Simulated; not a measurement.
# Au2Sr2Sb2, HSE06: a self-consistent calculation at fixed positions

Program: an electronic-structure code (development build), plane waves with its own PAW datasets. The cell matches entry 1510286 of the Crystallography Open Database, at 0.975 times its volume per atom.

## Input

Lengths are in Å, energies in eV and positions fractional. Keys for the starting density, mixing and convergence are left out.

```yaml
crystal:
  lattice:
    - [2.316289, 4.011929, 0.0]
    - [-2.316289, 4.011929, 0.0]
    - [0.0, 0.0, 8.622623]
  atoms:
    - { symbol: Au, position: [0.0, 0.0, 0.0] }
    - { symbol: Au, position: [0.0, 0.0, 0.5] }
    - { symbol: Sr, position: [0.3333, 0.3334, 0.25] }
    - { symbol: Sr, position: [0.6666, 0.6667, 0.75] }
    - { symbol: Sb, position: [0.3333, 0.3334, 0.75] }
    - { symbol: Sb, position: [0.6666, 0.6667, 0.25] }
kpoints:
  mp_grid: { grid: [3, 3, 1], shift: [0, 0, 0] }
magnetization:
  spin_polarized: false
scf:
  occupations: { method: fermi_dirac }
hamiltonian:
  pseudopotentials: { kind: paw }
  xc: hse06
basis:
  ecutwfc: 420
```

## Result

The hybrid ran on the mesh above. Its free energy and density were then corrected to a 5×5×2 mesh, by adding the change that a PBE run showed between the two meshes.

- Free energy: -46372.8484 eV per cell, -7728.8081 eV per atom (its zero depends on the PAW datasets)
- Valence electrons: 88
- k-points at the start of the run: 4
- Spin: not polarised

Electrons near each atom are the smooth valence density's integral over a sphere (radii in Å: Au 1.40, Sr 1.40, Sb 1.40). The spheres may overlap, only waves up to 11 Å⁻¹ are summed, and the values aren't ionic charges.

| Atom | Electrons |
|---|---|
| Au 1 | 17.69 |
| Au 2 | 17.69 |
| Sr 3 | 8.36 |
| Sr 4 | 8.36 |
| Sb 5 | 13.30 |
| Sb 6 | 13.30 |

Long-wave Fourier components of the smooth valence density, as its integral over the cell times exp(-iG·r), in electrons:

| h k l | d, Å | Re | Im |
|---|---|---|---|
| 0 0 2 | 4.311 | -6.06 | 0.00 |
| 0 1 0 | 4.012 | 11.8 | 0.01 |
| 1 0 0 | 4.012 | 11.8 | -0.01 |
| 1 1 0 | 4.012 | 11.8 | 0.00 |
| 0 1 1 | 3.638 | 8.04 | 0.00 |
| 0 1 -1 | 3.638 | -8.04 | 0.00 |
| 1 0 1 | 3.638 | 8.04 | 0.00 |
| 1 0 -1 | 3.638 | -8.04 | 0.00 |
| 1 1 1 | 3.638 | -8.04 | 0.00 |
| 1 1 -1 | 3.638 | 8.04 | 0.00 |
| 0 1 2 | 2.937 | 36.3 | 0.00 |
| 0 1 -2 | 2.937 | 36.3 | 0.00 |
| 1 0 2 | 2.937 | 36.3 | 0.00 |
| 1 0 -2 | 2.937 | 36.3 | 0.00 |

This state isn't known to be the ground state.
